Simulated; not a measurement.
# Ge2SiY4, r2SCAN: a self-consistent calculation at fixed positions

Program: an electronic-structure code (development build), plane waves with its own PAW datasets. The cell is a known structure type with other elements put in, at an estimated volume, with no exact symmetry. It was generated, and needn't be a real material.

## Input

Lengths are in Å, energies in eV and positions fractional. Keys for the starting density, mixing and convergence are left out.

```yaml
crystal:
  lattice:
    - [5.58204087, -0.00582264, -0.01421951]
    - [-2.79606311, 4.83973743, -0.00651605]
    - [-2.8121685, 1.59364671, 7.72748989]
  atoms:
    - { symbol: Ge, position: [0.419973, 0.593841, 0.242954] }
    - { symbol: Ge, position: [0.266642, 0.732874, 0.796118] }
    - { symbol: Si, position: [0.142291, 0.874978, 0.379011] }
    - { symbol: "Y", position: [0.84827, 0.178367, 0.518881] }
    - { symbol: "Y", position: [0.709231, 0.281494, 0.10311] }
    - { symbol: "Y", position: [0.004246, 0.989097, 0.99682] }
    - { symbol: "Y", position: [0.517555, 0.455867, 0.6213] }
kpoints:
  mp_grid: { grid: [4, 4, 3], shift: [0.5, 0.5, 0.5] }
magnetization:
  spin_polarized: false
scf:
  occupations: { method: fermi_dirac, width: 0.0149 }
  lower_state_search: "off"
hamiltonian:
  pseudopotentials: { kind: paw }
  xc: r2scan
basis:
  ecutwfc: 500
```

## Result

- Free energy: -24681.7250 eV per cell, -3525.9607 eV per atom (its zero depends on the PAW datasets)
- Energy extrapolated to zero smearing: -24681.7222 eV per cell
- Valence electrons: 76
- k-points at the start of the run: 24
- Spin: not polarised

Electrons near each atom are the smooth valence density's integral over a sphere (radii in Å: Ge 1.40, Si 1.40, Y 1.40). The spheres may overlap, only waves up to 11 Å⁻¹ are summed, and the values aren't ionic charges.

| Atom | Electrons |
|---|---|
| Ge 1 | 12.66 |
| Ge 2 | 12.51 |
| Si 3 | 2.88 |
| Y 4 | 8.80 |
| Y 5 | 8.79 |
| Y 6 | 8.78 |
| Y 7 | 8.76 |

Long-wave Fourier components of the smooth valence density, as its integral over the cell times exp(-iG·r), in electrons:

| h k l | d, Å | Re | Im |
|---|---|---|---|
| 0 0 1 | 7.725 | 2.66 | -0.73 |
| 0 1 0 | 4.740 | -7.29 | 4.05 |
| 1 -1 -1 | 4.739 | -7.84 | 2.46 |
| 1 0 0 | 4.722 | -7.55 | -5.10 |
| 1 0 -1 | 4.470 | -2.13 | -8.04 |
| 1 -1 0 | 4.463 | -2.21 | 10.2 |
| 0 1 1 | 4.455 | 0.58 | 9.05 |
| 0 0 2 | 3.862 | -5.02 | -7.25 |
| 0 1 -1 | 3.723 | 10.7 | 0.92 |
| 1 -1 -2 | 3.717 | 8.27 | -1.77 |
| 1 0 1 | 3.697 | 11.2 | 1.59 |
| 1 0 -2 | 3.356 | 4.90 | 11.7 |
| 1 -1 1 | 3.345 | 3.42 | -11.6 |
| 0 1 2 | 3.337 | 2.76 | -13.0 |

This state isn't known to be the ground state.
